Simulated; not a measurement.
# Rh4Tb2, PBE: a self-consistent calculation at fixed positions

Program: an electronic-structure code (development build), plane waves with its own PAW datasets. The cell matches entry 1537881 of the Crystallography Open Database, at 0.972 times its volume per atom.

## Input

Lengths are in Å, energies in eV and positions fractional. Keys for the starting density, mixing and convergence are left out.

```yaml
crystal:
  lattice:
    - [0.0, 3.709981, 3.709981]
    - [3.709981, 0.0, 3.709981]
    - [3.709981, 3.709981, 0.0]
  atoms:
    - { symbol: Rh, position: [0.625, 0.625, 0.625] }
    - { symbol: Rh, position: [0.125, 0.625, 0.625] }
    - { symbol: Rh, position: [0.625, 0.625, 0.125] }
    - { symbol: Rh, position: [0.625, 0.125, 0.625] }
    - { symbol: Tb, position: [0.0, 0.0, 0.0] }
    - { symbol: Tb, position: [0.25, 0.25, 0.25] }
kpoints:
  mp_grid: { grid: [4, 4, 4], shift: [0.0, 0.0, 0.0] }
magnetization:
  spin_polarized: false
scf:
  occupations: { method: fermi_dirac }
  lower_state_search: "off"
hamiltonian:
  pseudopotentials: { kind: paw }
  xc: pbe
basis:
  ecutwfc: 420
```

## Result

- Free energy: -45492.7232 eV per cell, -7582.1205 eV per atom (its zero depends on the PAW datasets)
- Energy extrapolated to zero smearing: -45491.9244 eV per cell
- Valence electrons: 106
- k-points at the start of the run: 8
- Spin: not polarised

Electrons near each atom are the smooth valence density's integral over a sphere (radii in Å: Rh 1.40, Tb 1.40). The spheres may overlap, only waves up to 11 Å⁻¹ are summed, and the values aren't ionic charges.

| Atom | Electrons |
|---|---|
| Rh 1 | 16.47 |
| Rh 2 | 16.47 |
| Rh 3 | 16.47 |
| Rh 4 | 16.47 |
| Tb 5 | 17.02 |
| Tb 6 | 17.02 |

Long-wave Fourier components of the smooth valence density, as its integral over the cell times exp(-iG·r), in electrons:

| h k l | d, Å | Re | Im |
|---|---|---|---|
| 0 0 1 | 4.284 | -4.47 | 4.47 |
| 0 1 0 | 4.284 | -4.47 | 4.47 |
| 1 0 0 | 4.284 | -4.47 | 4.47 |
| 1 1 1 | 4.284 | -4.47 | -4.47 |
| 0 1 -1 | 2.623 | 20.6 | 0.00 |
| 1 0 -1 | 2.623 | 20.6 | 0.00 |
| 1 1 2 | 2.623 | 20.6 | 0.00 |
| 1 2 1 | 2.623 | 20.6 | 0.00 |
| 1 -1 0 | 2.623 | 20.6 | 0.00 |
| 2 1 1 | 2.623 | 20.6 | 0.00 |
| 0 1 2 | 2.237 | 19.9 | 19.9 |
| 0 2 1 | 2.237 | 19.9 | 19.9 |
| 1 0 2 | 2.237 | 19.9 | 19.9 |
| 1 1 -1 | 2.237 | 19.9 | -19.9 |

This state isn't known to be the ground state.
